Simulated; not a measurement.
# RhCe, PBE: a self-consistent calculation at fixed positions

Program: an electronic-structure code (development build), plane waves with its own PAW datasets. The cell is a known structure type with other elements put in, then strained and with its atoms displaced. It was generated, and needn't be a real material.

## Input

Lengths are in Å, energies in eV and positions fractional. Keys for the starting density, mixing and convergence are left out.

```yaml
crystal:
  lattice:
    - [3.589343, -0.003287, 0.002765]
    - [-0.003287, 3.59106, -0.00149]
    - [0.002765, -0.00149, 3.590555]
  atoms:
    - { symbol: Rh, position: [0.501949, 0.512518, 0.485433] }
    - { symbol: Ce, position: [0.989121, 0.983428, 0.037985] }
kpoints:
  mp_grid: { grid: [5, 5, 5], shift: [0.0, 0.0, 0.0] }
magnetization:
  spin_polarized: false
scf:
  occupations: { method: fermi_dirac }
  lower_state_search: "off"
hamiltonian:
  pseudopotentials: { kind: paw }
  xc: pbe
basis:
  ecutwfc: 420
```

## Result

- Free energy: -12979.7290 eV per cell, -6489.8645 eV per atom (its zero depends on the PAW datasets)
- Energy extrapolated to zero smearing: -12979.6248 eV per cell
- Valence electrons: 29
- k-points at the start of the run: 63
- Spin: not polarised

Electrons near each atom are the smooth valence density's integral over a sphere (radii in Å: Rh 1.40, Ce 1.40). The spheres may overlap, only waves up to 11 Å⁻¹ are summed, and the values aren't ionic charges.

| Atom | Electrons |
|---|---|
| Rh 1 | 16.16 |
| Ce 2 | 9.38 |

Long-wave Fourier components of the smooth valence density, as its integral over the cell times exp(-iG·r), in electrons:

| h k l | d, Å | Re | Im |
|---|---|---|---|
| 0 1 0 | 3.591 | -6.32 | 1.61 |
| 0 0 1 | 3.591 | -6.44 | -2.57 |
| 1 0 0 | 3.589 | -6.34 | 0.57 |
| 1 -1 0 | 2.541 | 12.4 | 0.49 |
| 1 0 1 | 2.540 | 12.3 | 0.17 |
| 0 1 -1 | 2.540 | 12.0 | -0.46 |
| 0 1 1 | 2.538 | 12.3 | -0.32 |
| 1 0 -1 | 2.537 | 12.1 | 0.03 |
| 1 1 0 | 2.536 | 12.2 | -0.28 |
| 1 -1 1 | 2.076 | -5.14 | -1.60 |
| 1 -1 -1 | 2.072 | -5.19 | 0.54 |
| 1 1 1 | 2.072 | -5.16 | -0.12 |
| 1 1 -1 | 2.071 | -5.18 | 1.99 |
| 0 2 0 | 1.796 | 6.22 | -0.71 |

This state isn't known to be the ground state.
